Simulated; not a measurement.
# Se4Ta2, PBEsol: a self-consistent calculation at fixed positions

Program: an electronic-structure code (development build), plane waves with its own PAW datasets. The cell is a known structure type with other elements put in, at an estimated volume. It was generated, and needn't be a real material.

## Input

Lengths are in Å, energies in eV and positions fractional. Keys for the starting density, mixing and convergence are left out.

```yaml
crystal:
  lattice:
    - [1.750387, 3.031759, 0.0]
    - [-1.750387, 3.031759, 0.0]
    - [0.0, 0.0, 19.077964]
  atoms:
    - { symbol: Se, position: [0.0, 0.0, 0.1648] }
    - { symbol: Se, position: [0.0, 0.0, 0.3352] }
    - { symbol: Se, position: [0.0, 0.0, 0.6648] }
    - { symbol: Se, position: [0.0, 0.0, 0.8352] }
    - { symbol: Ta, position: [0.6667, 0.6666, 0.25] }
    - { symbol: Ta, position: [0.3333, 0.3334, 0.75] }
kpoints:
  mp_grid: { grid: [6, 6, 1], shift: [0.0, 0.0, 0.0] }
magnetization:
  spin_polarized: false
scf:
  occupations: { method: fermi_dirac }
  lower_state_search: "off"
hamiltonian:
  pseudopotentials: { kind: paw }
  xc: pbesol
basis:
  ecutwfc: 420
```

## Result

- Free energy: -41314.6968 eV per cell, -6885.7828 eV per atom (its zero depends on the PAW datasets)
- Energy extrapolated to zero smearing: -41314.6222 eV per cell
- Valence electrons: 90
- k-points at the start of the run: 13
- Spin: not polarised

Electrons near each atom are the smooth valence density's integral over a sphere (radii in Å: Se 1.40, Ta 1.40). The spheres may overlap, only waves up to 11 Å⁻¹ are summed, and the values aren't ionic charges.

| Atom | Electrons |
|---|---|
| Se 1 | 15.16 |
| Se 2 | 15.16 |
| Se 3 | 15.16 |
| Se 4 | 15.16 |
| Ta 5 | 11.24 |
| Ta 6 | 11.24 |

Long-wave Fourier components of the smooth valence density, as its integral over the cell times exp(-iG·r), in electrons:

| h k l | d, Å | Re | Im |
|---|---|---|---|
| 0 0 2 | 9.539 | -53.2 | 0.00 |
| 0 0 4 | 4.769 | -9.93 | 0.00 |
| 0 0 6 | 3.180 | 31.1 | 0.00 |
| 0 1 0 | 3.032 | 37.3 | 0.00 |
| 1 1 0 | 3.032 | 37.3 | 0.00 |
| 1 0 0 | 3.032 | 37.3 | 0.00 |
| 0 1 1 | 2.994 | 11.3 | 0.00 |
| 0 1 -1 | 2.994 | -11.3 | 0.00 |
| 1 1 1 | 2.994 | -11.3 | 0.00 |
| 1 1 -1 | 2.994 | 11.3 | 0.00 |
| 1 0 1 | 2.994 | 11.3 | 0.00 |
| 1 0 -1 | 2.994 | -11.3 | 0.00 |
| 0 1 2 | 2.889 | -14.2 | 0.00 |
| 0 1 -2 | 2.889 | -14.2 | 0.00 |

This state isn't known to be the ground state.
